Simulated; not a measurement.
# F6CdTi, a composed functional: a self-consistent calculation at fixed positions

Program: an electronic-structure code (development build), plane waves with its own PAW datasets. The cell is strained, with displaced atoms. It was generated, and needn't be a real material.

## Input

Lengths are in Å, energies in eV and positions fractional. Keys for the starting density, mixing and convergence are left out.

```yaml
crystal:
  lattice:
    - [5.373274, -0.145395, 0.084661]
    - [-2.812553, 4.669649, 0.061867]
    - [-2.653899, 1.71119, 4.80207]
  atoms:
    - { symbol: F, position: [0.381817, 0.954351, 0.20021] }
    - { symbol: F, position: [0.028321, 0.205598, 0.215343] }
    - { symbol: F, position: [0.78181, 0.616443, 0.214869] }
    - { symbol: F, position: [0.623248, 0.043562, 0.788035] }
    - { symbol: F, position: [0.960675, 0.776937, 0.790336] }
    - { symbol: F, position: [0.209449, 0.372597, 0.789271] }
    - { symbol: Cd, position: [0.998188, 0.993179, 0.995666] }
    - { symbol: Ti, position: [0.495381, 0.51105, 0.487527] }
kpoints:
  mp_grid: { grid: [4, 4, 4], shift: [0.0, 0.5, 0.5] }
magnetization:
  spin_polarized: true
scf:
  occupations: { method: fermi_dirac }
hamiltonian:
  pseudopotentials: { kind: paw }
  xc: { exchange: slater, correlation: lyp }
basis:
  ecutwfc: 420
```

## Result

- Free energy: -15195.9273 eV per cell, -1899.4909 eV per atom (its zero depends on the PAW datasets)
- Energy extrapolated to zero smearing: -15195.8362 eV per cell
- Valence electrons: 74
- k-points at the start of the run: 32
- Spin: collinear
- Total spin moment of the cell: about 0.3 μB

Electrons near each atom are the smooth valence density's integral over a sphere (radii in Å: F 0.96, Cd 1.40, Ti 1.40). The spheres may overlap, only waves up to 11 Å⁻¹ are summed, and the values aren't ionic charges. The spin moments are the program's own, from other spheres that don't overlap.

| Atom | Electrons | Spin moment, μB |
|---|---|---|
| F 1 | 6.63 | -0.05 |
| F 2 | 6.60 | -0.04 |
| F 3 | 6.69 | -0.06 |
| F 4 | 6.64 | -0.05 |
| F 5 | 6.63 | -0.04 |
| F 6 | 6.71 | -0.06 |
| Cd 7 | 20.44 | -0.13 |
| Ti 8 | 10.00 | 0.60 |

Long-wave Fourier components of the smooth valence density, as the integral over the cell of the density times exp(-iG·r), in electrons:

| h k l | d, Å | Re | Im |
|---|---|---|---|
| 0 0 1 | 4.804 | 16.9 | -0.21 |
| 1 -1 -1 | 4.502 | 12.0 | -1.15 |
| 1 0 0 | 4.380 | 13.3 | 0.59 |
| 0 1 0 | 4.315 | 13.1 | 1.20 |
| 1 -1 0 | 3.975 | 24.2 | 0.44 |
| 0 1 1 | 3.954 | 25.2 | 1.16 |
| 1 0 -1 | 3.747 | 23.1 | -1.09 |
| 1 0 1 | 2.890 | 21.5 | 1.21 |
| 1 -1 -2 | 2.862 | 21.0 | -2.67 |
| 0 1 -1 | 2.772 | 20.8 | -0.45 |
| 1 -2 -1 | 2.723 | 5.25 | -0.01 |
| 2 -1 -1 | 2.683 | 3.27 | 0.13 |
| 1 1 0 | 2.596 | 5.14 | -0.07 |
| 0 1 2 | 2.493 | 2.01 | 0.02 |

This state isn't known to be the ground state.
